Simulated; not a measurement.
# S2LuRb, LDA: a self-consistent calculation at fixed positions

Program: an electronic-structure code (development build), plane waves with its own PAW datasets. The cell is a known structure type with other elements put in, then strained and with its atoms displaced. It was generated, and needn't be a real material.

## Input

Lengths are in Å, energies in eV and positions fractional. Keys for the starting density, mixing and convergence are left out.

```yaml
crystal:
  lattice:
    - [4.237701, 0.0458, -0.068559]
    - [-2.079187, 3.52048, 0.041883]
    - [-0.157127, -2.345513, 7.88359]
  atoms:
    - { symbol: S, position: [0.273834, 0.513667, 0.699484] }
    - { symbol: S, position: [0.833687, 0.605162, 0.311926] }
    - { symbol: Lu, position: [0.638113, 0.019919, 0.478615] }
    - { symbol: Rb, position: [0.882174, 0.907868, 0.983634] }
kpoints:
  mp_grid: { grid: [5, 5, 3], shift: [0.0, 0.0, 0.0] }
magnetization:
  spin_polarized: false
scf:
  occupations: { method: fermi_dirac }
  lower_state_search: "off"
hamiltonian:
  pseudopotentials: { kind: paw }
  xc: lda
basis:
  ecutwfc: 420
```

## Result

- Free energy: -19409.1797 eV per cell, -4852.2949 eV per atom (its zero depends on the PAW datasets)
- Energy extrapolated to zero smearing: -19409.1797 eV per cell
- Valence electrons: 46
- k-points at the start of the run: 38
- Spin: not polarised

Electrons near each atom are the smooth valence density's integral over a sphere (radii in Å: S 1.32, Lu 1.40, Rb 1.40). The spheres may overlap, only waves up to 11 Å⁻¹ are summed, and the values aren't ionic charges.

| Atom | Electrons |
|---|---|
| S 1 | 5.26 |
| S 2 | 5.38 |
| Lu 3 | 22.82 |
| Rb 4 | 7.48 |

Long-wave Fourier components of the smooth valence density, as its integral over the cell times exp(-iG·r), in electrons:

| h k l | d, Å | Re | Im |
|---|---|---|---|
| 0 0 1 | 7.885 | -19.1 | -2.11 |
| 0 0 2 | 3.943 | 18.3 | 6.71 |
| 1 0 0 | 3.614 | -7.10 | 17.4 |
| 1 -1 0 | 3.576 | -8.03 | 13.5 |
| 1 0 -1 | 3.532 | 7.58 | -10.7 |
| 0 1 -1 | 3.501 | -13.1 | 6.89 |
| 1 -1 1 | 3.416 | 13.4 | -9.29 |
| 0 1 0 | 3.398 | 16.4 | 2.64 |
| 1 -1 -1 | 3.118 | 20.6 | -12.8 |
| 1 0 1 | 3.083 | 20.3 | -10.2 |
| 0 1 -2 | 3.033 | 24.7 | -6.55 |
| 1 0 -2 | 2.938 | -1.13 | 16.8 |
| 0 1 1 | 2.842 | -10.9 | 1.13 |
| 1 -1 2 | 2.824 | -8.46 | 8.91 |

This state isn't known to be the ground state.
